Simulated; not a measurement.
# Yb4Zn4Sn4, PBE: a self-consistent calculation at fixed positions

Program: an electronic-structure code (development build), plane waves with its own PAW datasets. The cell matches entry 1527807 of the Crystallography Open Database, at 1.050 times its volume per atom.

## Input

Lengths are in Å, energies in eV and positions fractional. Keys for the starting density, mixing and convergence are left out.

```yaml
crystal:
  lattice:
    - [4.72484657, 0.0, 0.0]
    - [-2.36242329, 4.09183502, 0.0]
    - [0.0, 0.0, 15.19593589]
  atoms:
    - { symbol: Yb, position: [0.0, 0.0, 0.125] }
    - { symbol: Yb, position: [0.0, 0.0, 0.625] }
    - { symbol: Yb, position: [0.0, 0.0, 0.375] }
    - { symbol: Yb, position: [0.0, 0.0, 0.875] }
    - { symbol: Zn, position: [0.3333, 0.6667, 0.03095] }
    - { symbol: Zn, position: [0.3333, 0.6667, 0.53095] }
    - { symbol: Zn, position: [0.6666, 0.3333, 0.28095] }
    - { symbol: Zn, position: [0.6666, 0.3333, 0.78095] }
    - { symbol: Sn, position: [0.3333, 0.6667, 0.2389] }
    - { symbol: Sn, position: [0.3333, 0.6667, 0.7389] }
    - { symbol: Sn, position: [0.6666, 0.3333, 0.4889] }
    - { symbol: Sn, position: [0.6666, 0.3333, 0.9889] }
kpoints:
  mp_grid: { grid: [5, 5, 2], shift: [0.0, 0.0, 0.5] }
magnetization:
  spin_polarized: true
scf:
  occupations: { method: fermi_dirac, width: 0.0176 }
hamiltonian:
  pseudopotentials: { kind: paw }
  xc: pbe
basis:
  ecutwfc: 420
```

## Result

- Free energy: -92559.1297 eV per cell, -7713.2608 eV per atom (its zero depends on the PAW datasets)
- Energy extrapolated to zero smearing: -92559.1268 eV per cell
- Valence electrons: 200
- k-points at the start of the run: 15
- Spin: collinear, with every site's spin moment under 0.01 μB

Electrons near each atom are the smooth valence density's integral over a sphere (radii in Å: Yb 1.40, Zn 1.40, Sn 1.40). The spheres may overlap, only waves up to 11 Å⁻¹ are summed, and the values aren't ionic charges.

| Atom | Electrons |
|---|---|
| Yb 1 | 22.04 |
| Yb 2 | 22.04 |
| Yb 3 | 22.04 |
| Yb 4 | 22.04 |
| Zn 5 | 11.21 |
| Zn 6 | 11.21 |
| Zn 7 | 11.21 |
| Zn 8 | 11.21 |
| Sn 9 | 12.33 |
| Sn 10 | 12.33 |
| Sn 11 | 12.33 |
| Sn 12 | 12.33 |

Long-wave Fourier components of the smooth valence density, as its integral over the cell times exp(-iG·r), in electrons:

| h k l | d, Å | Re | Im |
|---|---|---|---|
| 1 0 0 | 4.092 | 36.4 | -0.01 |
| 1 -1 0 | 4.092 | 36.4 | -0.01 |
| 0 1 0 | 4.092 | 36.4 | 0.00 |
| 0 0 4 | 3.799 | -9.61 | -15.9 |
| 1 -1 2 | 3.603 | 16.8 | -2.72 |
| 1 -1 -2 | 3.603 | -16.7 | -2.73 |
| 1 0 2 | 3.603 | -16.8 | 2.72 |
| 1 0 -2 | 3.603 | 16.7 | 2.73 |
| 0 1 2 | 3.603 | 16.8 | -2.73 |
| 0 1 -2 | 3.603 | -16.8 | -2.73 |
| 1 0 4 | 2.784 | -88.8 | 7.09 |
| 1 0 -4 | 2.784 | -88.8 | -7.11 |
| 1 -1 4 | 2.784 | -88.8 | 7.09 |
| 1 -1 -4 | 2.784 | -88.8 | -7.11 |

This state isn't known to be the ground state.
